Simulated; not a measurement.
# W, a composed functional: a self-consistent calculation at fixed positions

Program: an electronic-structure code (development build), plane waves with its own PAW datasets. The cell matches entry 9006516 of the Crystallography Open Database, at 1.021 times its volume per atom.

## Input

Lengths are in Å, energies in eV and positions fractional. Keys for the starting density, mixing and convergence are left out.

```yaml
crystal:
  lattice:
    - [-1.61603833, 1.61603833, 1.61603833]
    - [1.61603833, -1.61603833, 1.61603833]
    - [1.61603833, 1.61603833, -1.61603833]
  atoms:
    - { symbol: W, position: [0.0, 0.0, 0.0], spin: 1.0 }
kpoints:
  mp_grid: { grid: [5, 5, 5], shift: [0, 0, 0] }
magnetization:
  spin_polarized: true
scf:
  occupations: { method: fermi_dirac }
hamiltonian:
  pseudopotentials: { kind: paw }
  xc:
    exchange: pbe
    correlation: pbe
    exx: { coeff: 0.467, omega: 0.103 }
basis:
  ecutwfc: 420
```

## Result

The hybrid ran on the mesh above. Its free energy and density were then corrected to a 8×8×8 mesh, by adding the change that a PBE run showed between the two meshes.

- Free energy: -10386.5705 eV per cell, -10386.5705 eV per atom (its zero depends on the PAW datasets)
- Valence electrons: 14
- k-points at the start of the run: 10
- Spin: collinear, with every site's spin moment under 0.01 μB

Electrons near each atom are the smooth valence density's integral over a sphere (radii in Å: W 1.40). The spheres may overlap, only waves up to 11 Å⁻¹ are summed, and the values aren't ionic charges.

| Atom | Electrons |
|---|---|
| W 1 | 12.44 |

Long-wave Fourier components of the smooth valence density, as its integral over the cell times exp(-iG·r), in electrons:

| h k l | d, Å | Re | Im |
|---|---|---|---|
| 0 0 1 | 2.285 | 4.87 | 0.00 |
| 0 1 0 | 2.285 | 4.87 | 0.00 |
| 0 1 -1 | 2.285 | 4.87 | 0.00 |
| 1 0 0 | 2.285 | 4.87 | 0.00 |
| 1 0 -1 | 2.285 | 4.87 | 0.00 |
| 1 -1 0 | 2.285 | 4.87 | 0.00 |
| 1 1 -1 | 1.616 | 2.23 | 0.00 |
| 1 -1 1 | 1.616 | 2.23 | 0.00 |
| 1 -1 -1 | 1.616 | 2.23 | 0.00 |
| 0 1 1 | 1.319 | 1.12 | 0.00 |
| 0 1 -2 | 1.319 | 1.12 | 0.00 |
| 0 2 -1 | 1.319 | 1.12 | 0.00 |
| 1 0 1 | 1.319 | 1.12 | 0.00 |
| 1 0 -2 | 1.319 | 1.12 | 0.00 |

This state isn't known to be the ground state.
